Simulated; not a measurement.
# Sr2SbMnO6, B3LYP: a self-consistent calculation at fixed positions

Program: an electronic-structure code (development build), plane waves with its own PAW datasets. The cell matches entry 2101591 of the Crystallography Open Database, at 1.008 times its volume per atom.

## Input

Lengths are in Å, energies in eV and positions fractional. Keys for the starting density, mixing and convergence are left out.

```yaml
crystal:
  lattice:
    - [0.0, 5.540406, 0.0]
    - [5.540406, 0.0, 0.0]
    - [2.770203, 2.770203, -4.029978]
  atoms:
    - { symbol: Sr, position: [0.258, 0.758, 0.484] }
    - { symbol: Sr, position: [0.758, 0.258, 0.484] }
    - { symbol: Sb, position: [0.001, 0.001, 0.998] }
    - { symbol: Mn, position: [0.496, 0.496, 0.008] }
    - { symbol: O, position: [0.767, 0.767, 0.466] }
    - { symbol: O, position: [0.232, 0.232, 0.536] }
    - { symbol: O, position: [0.263, 0.263, 0.956] }
    - { symbol: O, position: [0.263, 0.781, 0.956] }
    - { symbol: O, position: [0.781, 0.781, 0.956] }
    - { symbol: O, position: [0.781, 0.263, 0.956] }
kpoints:
  mp_grid: { grid: [2, 2, 3], shift: [0, 0, 0] }
magnetization:
  spin_polarized: false
scf:
  occupations: { method: fermi_dirac }
hamiltonian:
  pseudopotentials: { kind: paw }
  xc: b3lyp
basis:
  ecutwfc: 420
```

## Result

The hybrid ran on the mesh above. Its free energy and density were then corrected to a 4×4×5 mesh, by adding the change that a BLYP run showed between the two meshes.

- Free energy: -20936.1647 eV per cell, -2093.6165 eV per atom (its zero depends on the PAW datasets)
- Valence electrons: 86
- k-points at the start of the run: 6
- Spin: not polarised

Electrons near each atom are the smooth valence density's integral over a sphere (radii in Å: Sr 1.40, Sb 1.40, Mn 1.40, O 0.95). The spheres may overlap, only waves up to 11 Å⁻¹ are summed, and the values aren't ionic charges.

| Atom | Electrons |
|---|---|
| Sr 1 | 8.01 |
| Sr 2 | 8.01 |
| Sb 3 | 14.84 |
| Mn 4 | 14.51 |
| O 5 | 5.81 |
| O 6 | 5.84 |
| O 7 | 5.83 |
| O 8 | 5.82 |
| O 9 | 5.83 |
| O 10 | 5.82 |

Long-wave Fourier components of the smooth valence density, as the integral over the cell of the density times exp(-iG·r), in electrons:

| h k l | d, Å | Re | Im |
|---|---|---|---|
| 0 1 0 | 4.566 | 1.34 | -0.56 |
| 0 1 1 | 4.566 | 1.36 | 0.56 |
| 1 0 0 | 4.566 | 1.34 | -0.56 |
| 1 0 1 | 4.566 | 1.36 | 0.56 |
| 0 0 1 | 4.030 | 19.9 | 4.11 |
| 1 1 1 | 3.918 | 20.4 | 0.00 |
| 1 -1 0 | 3.918 | 20.5 | 0.00 |
| 1 1 0 | 2.809 | 18.1 | -0.49 |
| 1 1 2 | 2.809 | 17.9 | 0.48 |
| 1 -1 1 | 2.809 | 18.0 | 0.49 |
| 1 -1 -1 | 2.809 | 18.0 | -0.49 |
| 0 2 1 | 2.770 | 17.7 | -0.01 |
| 2 0 1 | 2.770 | 17.7 | -0.01 |
| 0 1 2 | 2.417 | -3.20 | 1.16 |

This state isn't known to be the ground state. Spin polarisation was switched off, and a magnetic state may lie much lower.
